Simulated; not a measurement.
# Ni3In3Tb3, a composed functional: a self-consistent calculation at fixed positions

Program: an electronic-structure code (development build), plane waves with its own PAW datasets. The cell is a known structure type with other elements put in, at an estimated volume. It was generated, and needn't be a real material.

## Input

Lengths are in Å, energies in eV and positions fractional. Keys for the starting density, mixing and convergence are left out.

```yaml
crystal:
  lattice:
    - [7.390145, 0.0, 0.0]
    - [-3.695072, 6.400058, 0.0]
    - [0.0, 0.0, 4.257736]
  atoms:
    - { symbol: Ni, position: [0.0, 0.0, 0.5] }
    - { symbol: In, position: [0.2458, 0.0, 0.0] }
    - { symbol: In, position: [0.7542, 0.7542, 0.0] }
    - { symbol: In, position: [0.0, 0.2458, 0.0] }
    - { symbol: Ni, position: [0.3333, 0.6667, 0.0] }
    - { symbol: Ni, position: [0.6667, 0.3333, 0.0] }
    - { symbol: Tb, position: [0.5489, 0.0, 0.5] }
    - { symbol: Tb, position: [0.4511, 0.4511, 0.5] }
    - { symbol: Tb, position: [0.0, 0.5489, 0.5] }
kpoints:
  mp_grid: { grid: [3, 3, 4], shift: [0.0, 0.0, 0.5] }
magnetization:
  spin_polarized: false
scf:
  occupations: { method: cold, width: 0.0151 }
  lower_state_search: "off"
hamiltonian:
  pseudopotentials: { kind: paw }
  xc:
    exchange: { pbe: { weight: 1.0, kappa: 1.249, mu: 0.1645 } }
    correlation: pbe
basis:
  ecutwfc: 420
```

## Result

- Free energy: -63753.8796 eV per cell, -7083.7644 eV per atom (its zero depends on the PAW datasets)
- Energy extrapolated to zero smearing: -63753.8776 eV per cell
- Valence electrons: 150
- k-points at the start of the run: 8
- Spin: not polarised

Electrons near each atom are the smooth valence density's integral over a sphere (radii in Å: Ni 1.38, In 1.40, Tb 1.40). The spheres may overlap, only waves up to 11 Å⁻¹ are summed, and the values aren't ionic charges.

| Atom | Electrons |
|---|---|
| Ni 1 | 17.38 |
| In 2 | 11.50 |
| In 3 | 11.50 |
| In 4 | 11.50 |
| Ni 5 | 17.43 |
| Ni 6 | 17.43 |
| Tb 7 | 16.85 |
| Tb 8 | 16.85 |
| Tb 9 | 16.85 |

Long-wave Fourier components of the smooth valence density, as its integral over the cell times exp(-iG·r), in electrons:

| h k l | d, Å | Re | Im |
|---|---|---|---|
| 1 0 0 | 6.400 | -3.17 | 0.00 |
| 0 1 0 | 6.400 | -3.17 | 0.00 |
| 1 -1 0 | 6.400 | -3.19 | 0.00 |
| 0 0 1 | 4.258 | 1.34 | 0.00 |
| 1 1 0 | 3.695 | 21.6 | -1.56 |
| 1 -2 0 | 3.695 | 21.6 | -1.56 |
| 2 -1 0 | 3.695 | 21.6 | 1.56 |
| 1 0 1 | 3.545 | -8.45 | 0.00 |
| 1 0 -1 | 3.545 | -8.45 | 0.00 |
| 0 1 1 | 3.545 | -8.45 | 0.00 |
| 0 1 -1 | 3.545 | -8.45 | 0.00 |
| 1 -1 1 | 3.545 | -8.46 | 0.00 |
| 1 -1 -1 | 3.545 | -8.46 | 0.00 |
| 2 0 0 | 3.200 | 24.2 | 0.00 |

A later search on this cell and these settings reached a state 1.2 meV per atom lower, so the state above isn't the ground state.
